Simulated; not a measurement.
# Cu2F2O6, r2SCAN: a self-consistent calculation at fixed positions

Program: an electronic-structure code (development build), plane waves with its own PAW datasets. The cell is a known structure type with other elements put in, then strained and with its atoms displaced. It was generated, and needn't be a real material.

## Input

Lengths are in Å, energies in eV and positions fractional. Keys for the starting density, mixing and convergence are left out.

```yaml
crystal:
  lattice:
    - [4.916428, 0.024001, 0.025633]
    - [-2.437429, 4.172297, -0.056114]
    - [0.013722, -2.843318, 5.121158]
  atoms:
    - { symbol: Cu, position: [0.008915, 0.008629, 0.990302] }
    - { symbol: Cu, position: [0.497559, 0.979202, 0.49325] }
    - { symbol: F, position: [0.248413, 0.520807, 0.765128] }
    - { symbol: F, position: [0.750519, 0.497233, 0.261332] }
    - { symbol: O, position: [0.525696, 0.523486, 0.750332] }
    - { symbol: O, position: [0.23982, 0.759214, 0.740122] }
    - { symbol: O, position: [0.966407, 0.234455, 0.739534] }
    - { symbol: O, position: [0.446062, 0.483186, 0.252728] }
    - { symbol: O, position: [0.751091, 0.234531, 0.252711] }
    - { symbol: O, position: [0.034262, 0.774702, 0.232695] }
kpoints:
  mp_grid: { grid: [5, 5, 4], shift: [0.5, 0.0, 0.5] }
magnetization:
  spin_polarized: false
scf:
  occupations: { method: fermi_dirac, width: 0.0744 }
  lower_state_search: "off"
hamiltonian:
  pseudopotentials: { kind: paw }
  xc: r2scan
basis:
  ecutwfc: 500
```

## Result

- Free energy: -18254.2119 eV per cell, -1825.4212 eV per atom (its zero depends on the PAW datasets)
- Energy extrapolated to zero smearing: -18254.1752 eV per cell
- Valence electrons: 88
- k-points at the start of the run: 50
- Spin: not polarised

Electrons near each atom are the smooth valence density's integral over a sphere (radii in Å: Cu 1.40, F 0.96, O 0.95). The spheres may overlap, only waves up to 11 Å⁻¹ are summed, and the values aren't ionic charges.

| Atom | Electrons |
|---|---|
| Cu 1 | 18.31 |
| Cu 2 | 18.29 |
| F 3 | 7.55 |
| F 4 | 7.28 |
| O 5 | 5.73 |
| O 6 | 6.06 |
| O 7 | 5.81 |
| O 8 | 5.62 |
| O 9 | 6.01 |
| O 10 | 5.60 |

Long-wave Fourier components of the smooth valence density, as its integral over the cell times exp(-iG·r), in electrons:

| h k l | d, Å | Re | Im |
|---|---|---|---|
| 0 0 1 | 5.091 | -0.15 | 0.15 |
| 1 0 0 | 4.099 | 0.52 | -1.98 |
| 0 1 -1 | 4.057 | 2.04 | -2.20 |
| 1 -1 0 | 4.047 | -1.65 | 2.69 |
| 1 -1 1 | 3.725 | 13.3 | -0.93 |
| 1 0 -1 | 3.721 | 15.4 | -3.21 |
| 0 1 0 | 3.637 | 12.6 | 2.01 |
| 0 1 -2 | 2.850 | 43.1 | -0.48 |
| 1 0 1 | 2.841 | 42.5 | 0.23 |
| 1 -1 -1 | 2.804 | 43.7 | -2.31 |
| 0 0 2 | 2.546 | -4.64 | 2.82 |
| 1 -1 2 | 2.498 | 0.67 | 1.79 |
| 1 0 -2 | 2.483 | -0.06 | 0.54 |
| 2 -1 0 | 2.458 | 24.6 | -3.02 |

This state isn't known to be the ground state.
